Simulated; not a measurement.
# P2Sr2Ag2, LDA: a self-consistent calculation at fixed positions

Program: an electronic-structure code (development build), plane waves with its own PAW datasets. The cell is strained, with displaced atoms. It was generated, and needn't be a real material.

## Input

Lengths are in Å, energies in eV and positions fractional. Keys for the starting density, mixing and convergence are left out.

```yaml
crystal:
  lattice:
    - [4.393347, 0.006975, -0.098054]
    - [-2.190633, 3.84213, 0.104362]
    - [-0.183031, 0.119269, 8.501631]
  atoms:
    - { symbol: P, position: [0.321754, 0.684902, 0.270175] }
    - { symbol: P, position: [0.661293, 0.310664, 0.750385] }
    - { symbol: Sr, position: [0.997338, 0.987482, 0.019784] }
    - { symbol: Sr, position: [0.93829, 0.933687, 0.509209] }
    - { symbol: Ag, position: [0.304258, 0.637103, 0.757227] }
    - { symbol: Ag, position: [0.663861, 0.348157, 0.252382] }
kpoints:
  mp_grid: { grid: [5, 5, 2], shift: [0.0, 0.0, 0.5] }
magnetization:
  spin_polarized: false
scf:
  occupations: { method: gaussian, width: 0.044 }
  lower_state_search: "off"
hamiltonian:
  pseudopotentials: { kind: paw }
  xc: lda
basis:
  ecutwfc: 420
```

## Result

- Free energy: -23261.3853 eV per cell, -3876.8975 eV per atom (its zero depends on the PAW datasets)
- Energy extrapolated to zero smearing: -23261.3853 eV per cell
- Valence electrons: 68
- k-points at the start of the run: 25
- Spin: not polarised

Electrons near each atom are the smooth valence density's integral over a sphere (radii in Å: P 1.39, Sr 1.40, Ag 1.40). The spheres may overlap, only waves up to 11 Å⁻¹ are summed, and the values aren't ionic charges.

| Atom | Electrons |
|---|---|
| P 1 | 4.49 |
| P 2 | 4.47 |
| Sr 3 | 8.02 |
| Sr 4 | 8.04 |
| Ag 5 | 18.19 |
| Ag 6 | 18.20 |

Long-wave Fourier components of the smooth valence density, as the integral over the cell of the density times exp(-iG·r), in electrons:

| h k l | d, Å | Re | Im |
|---|---|---|---|
| 0 0 1 | 8.493 | -0.08 | -0.54 |
| 0 0 2 | 4.246 | -24.0 | 0.30 |
| 0 1 0 | 3.844 | -8.82 | 2.04 |
| 1 0 0 | 3.819 | -3.72 | 0.95 |
| 1 -1 0 | 3.806 | -4.78 | -1.38 |
| 1 -1 -1 | 3.543 | 21.1 | 1.88 |
| 0 1 1 | 3.541 | -17.3 | -2.80 |
| 1 0 -1 | 3.515 | -20.3 | -4.38 |
| 0 1 -1 | 3.465 | 17.7 | -0.08 |
| 1 0 1 | 3.452 | 21.0 | -0.54 |
| 1 -1 1 | 3.407 | -21.0 | -1.21 |
| 1 -1 -2 | 2.911 | 22.8 | 2.95 |
| 0 1 2 | 2.891 | 23.9 | 0.25 |
| 1 0 -2 | 2.874 | 18.9 | 5.05 |

This state isn't known to be the ground state.
